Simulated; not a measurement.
# In2YbRh2, r2SCAN: a self-consistent calculation at fixed positions

Program: an electronic-structure code (development build), plane waves with its own PAW datasets. The cell is a known structure type with other elements put in, at an estimated volume. It was generated, and needn't be a real material.

## Input

Lengths are in Å, energies in eV and positions fractional. Keys for the starting density, mixing and convergence are left out.

```yaml
crystal:
  lattice:
    - [0.0, 4.315064, 0.0]
    - [4.315064, 0.0, 0.0]
    - [2.157532, 2.157532, -5.346027]
  atoms:
    - { symbol: In, position: [0.375, 0.375, 0.25] }
    - { symbol: In, position: [0.625, 0.625, 0.75] }
    - { symbol: Yb, position: [0.0, 0.0, 0.0] }
    - { symbol: Rh, position: [0.75, 0.25, 0.5] }
    - { symbol: Rh, position: [0.25, 0.75, 0.5] }
kpoints:
  mp_grid: { grid: [5, 5, 4], shift: [0.0, 0.0, 0.0] }
magnetization:
  spin_polarized: false
scf:
  occupations: { method: gaussian, width: 0.0187 }
  lower_state_search: standard
hamiltonian:
  pseudopotentials: { kind: paw }
  xc: r2scan
basis:
  ecutwfc: 500
```

## Result

- Free energy: -37862.0386 eV per cell, -7572.4077 eV per atom (its zero depends on the PAW datasets)
- Energy extrapolated to zero smearing: -37862.0383 eV per cell
- Valence electrons: 84
- k-points at the start of the run: 33
- Spin: not polarised

Electrons near each atom are the smooth valence density's integral over a sphere (radii in Å: In 1.40, Yb 1.40, Rh 1.40). The spheres may overlap, only waves up to 11 Å⁻¹ are summed, and the values aren't ionic charges.

| Atom | Electrons |
|---|---|
| In 1 | 11.94 |
| In 2 | 11.94 |
| Yb 3 | 21.94 |
| Rh 4 | 16.42 |
| Rh 5 | 16.42 |

Long-wave Fourier components of the smooth valence density, as its integral over the cell times exp(-iG·r), in electrons:

| h k l | d, Å | Re | Im |
|---|---|---|---|
| 0 0 1 | 5.346 | -8.55 | 0.00 |
| 0 1 0 | 4.002 | 5.68 | 0.00 |
| 0 1 1 | 4.002 | 5.68 | 0.00 |
| 1 0 0 | 4.002 | 5.68 | 0.00 |
| 1 0 1 | 4.002 | 5.68 | 0.00 |
| 1 1 1 | 3.051 | 10.2 | 0.00 |
| 1 -1 0 | 3.051 | 10.2 | 0.00 |
| 0 1 2 | 2.748 | 25.4 | 0.00 |
| 0 1 -1 | 2.748 | 25.4 | 0.00 |
| 1 0 2 | 2.748 | 25.4 | 0.00 |
| 1 0 -1 | 2.748 | 25.4 | 0.00 |
| 0 0 2 | 2.673 | 20.9 | 0.00 |
| 1 1 0 | 2.650 | 34.3 | 0.00 |
| 1 1 2 | 2.650 | 34.3 | 0.00 |

This state isn't known to be the ground state.
